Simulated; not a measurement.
# InGdSe2, PBE: a self-consistent calculation at fixed positions

Program: an electronic-structure code (development build), plane waves with its own PAW datasets. The cell is a known structure type with other elements put in, then strained and with its atoms displaced. It was generated, and needn't be a real material.

## Input

Lengths are in Å, energies in eV and positions fractional. Keys for the starting density, mixing and convergence are left out.

```yaml
crystal:
  lattice:
    - [1.902015, 3.382628, 0.005099]
    - [-1.986607, 3.431468, 0.101666]
    - [-0.140154, -2.163904, 6.613096]
  atoms:
    - { symbol: In, position: [0.033954, 0.023534, 0.989074] }
    - { symbol: Gd, position: [0.510984, 0.467939, 0.485265] }
    - { symbol: Se, position: [0.265328, 0.281976, 0.784267] }
    - { symbol: Se, position: [0.765613, 0.681649, 0.243811] }
kpoints:
  mp_grid: { grid: [6, 5, 3], shift: [0.5, 0.0, 0.5] }
magnetization:
  spin_polarized: false
scf:
  occupations: { method: fermi_dirac, width: 0.0182 }
  lower_state_search: "off"
hamiltonian:
  pseudopotentials: { kind: paw }
  xc: pbe
basis:
  ecutwfc: 420
```

## Result

- Free energy: -25863.7367 eV per cell, -6465.9342 eV per atom (its zero depends on the PAW datasets)
- Energy extrapolated to zero smearing: -25863.7313 eV per cell
- Valence electrons: 63
- k-points at the start of the run: 45
- Spin: not polarised

Electrons near each atom are the smooth valence density's integral over a sphere (radii in Å: In 1.40, Gd 1.40, Se 1.40). The spheres may overlap, only waves up to 11 Å⁻¹ are summed, and the values aren't ionic charges.

| Atom | Electrons |
|---|---|
| In 1 | 11.64 |
| Gd 2 | 16.02 |
| Se 3 | 15.26 |
| Se 4 | 15.30 |

Long-wave Fourier components of the smooth valence density, as its integral over the cell times exp(-iG·r), in electrons:

| h k l | d, Å | Re | Im |
|---|---|---|---|
| 0 0 1 | 6.640 | -0.67 | -1.03 |
| 0 1 0 | 3.393 | -10.4 | -4.34 |
| 1 1 -1 | 3.339 | 0.37 | -3.39 |
| 0 0 2 | 3.320 | -2.73 | 7.20 |
| 1 0 0 | 3.279 | -3.32 | -0.92 |
| 1 1 0 | 3.253 | -3.13 | -1.73 |
| 1 0 -1 | 3.193 | -3.92 | -3.79 |
| 0 1 -1 | 3.169 | -3.04 | -4.96 |
| 0 1 1 | 2.894 | 36.5 | 2.92 |
| 1 1 -2 | 2.771 | 36.2 | 0.14 |
| 1 0 1 | 2.739 | 36.6 | -4.54 |
| 1 1 1 | 2.629 | -11.2 | -3.40 |
| 1 0 -2 | 2.595 | -7.71 | -0.33 |
| 0 1 -2 | 2.518 | -1.67 | -1.59 |

This state isn't known to be the ground state.
